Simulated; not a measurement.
# Fe2C2O6, LDA +U: a self-consistent calculation at fixed positions

Program: an electronic-structure code (development build), plane waves with its own PAW datasets. The cell is a known structure type with other elements put in, at an estimated volume. It was generated, and needn't be a real material.

## Input

Lengths are in Å, energies in eV and positions fractional. Keys for the starting density, mixing and convergence are left out.

```yaml
crystal:
  lattice:
    - [4.4965957, 0.0, 0.0]
    - [-2.24829785, 3.89416806, 0.0]
    - [-2.24829785, 1.29805234, 4.85816322]
  atoms:
    - { symbol: Fe, position: [0.0, 0.0, 0.0], spin: 4.0 }
    - { symbol: Fe, position: [0.5, 0.5, 0.5], spin: -4.0 }
    - { symbol: C, position: [0.25, 0.75, 0.75], spin: 0.0 }
    - { symbol: C, position: [0.75, 0.25, 0.25], spin: 0.0 }
    - { symbol: O, position: [0.529, 0.75, 0.75], spin: 0.0 }
    - { symbol: O, position: [0.25, 0.029, 0.75], spin: 0.0 }
    - { symbol: O, position: [0.971, 0.471, 0.75], spin: 0.0 }
    - { symbol: O, position: [0.471, 0.25, 0.25], spin: 0.0 }
    - { symbol: O, position: [0.75, 0.971, 0.25], spin: 0.0 }
    - { symbol: O, position: [0.029, 0.529, 0.25], spin: 0.0 }
kpoints:
  mp_grid: { grid: [5, 5, 4], shift: [0.0, 0.0, 0.0] }
magnetization:
  spin_polarized: true
scf:
  occupations: { method: methfessel_paxton, width: 0.0648 }
hamiltonian:
  pseudopotentials: { kind: paw }
  xc: lda
  hubbard:
    projectors: all-electron-ortho-atomic
    sites: [{ species: Fe, l: d, u_eff: 6.69 }]
    double_counting: amf
basis:
  ecutwfc: 420
```

## Result

- Free energy: -12663.8516 eV per cell, -1266.3852 eV per atom (its zero depends on the PAW datasets)
- Energy extrapolated to zero smearing: -12663.8516 eV per cell
- Valence electrons: 76
- k-points at the start of the run: 51
- Spin: collinear, with every site's spin moment under 0.01 μB

Electrons near each atom are the smooth valence density's integral over a sphere (radii in Å: Fe 1.40, C 1.06, O 0.95). The spheres may overlap, only waves up to 11 Å⁻¹ are summed, and the values aren't ionic charges.

| Atom | Electrons |
|---|---|
| Fe 1 | 15.90 |
| Fe 2 | 15.90 |
| C 3 | 6.36 |
| C 4 | 6.36 |
| O 5 | 6.05 |
| O 6 | 6.05 |
| O 7 | 6.05 |
| O 8 | 6.05 |
| O 9 | 6.05 |
| O 10 | 6.05 |

Long-wave Fourier components of the smooth valence density, as its integral over the cell times exp(-iG·r), in electrons:

| h k l | d, Å | Re | Im |
|---|---|---|---|
| 1 0 -1 | 3.434 | 13.5 | 0.00 |
| 0 1 1 | 3.434 | 13.6 | 0.00 |
| 1 -1 0 | 3.434 | 13.6 | 0.00 |
| 1 0 1 | 2.661 | 29.8 | 0.00 |
| 0 1 -1 | 2.661 | 29.7 | 0.00 |
| 1 -1 -2 | 2.661 | 29.7 | 0.00 |
| 0 0 2 | 2.429 | -5.98 | 0.00 |
| 1 1 0 | 2.248 | 12.3 | 0.00 |
| 1 -2 -1 | 2.248 | 12.3 | 0.00 |
| 2 -1 -1 | 2.248 | 12.3 | 0.00 |
| 1 1 1 | 2.040 | 14.4 | 0.00 |
| 1 1 -1 | 2.040 | -14.4 | 0.00 |
| 1 -2 0 | 2.040 | 14.4 | 0.00 |
| 1 -2 -2 | 2.040 | -14.4 | 0.00 |

This state isn't known to be the ground state.
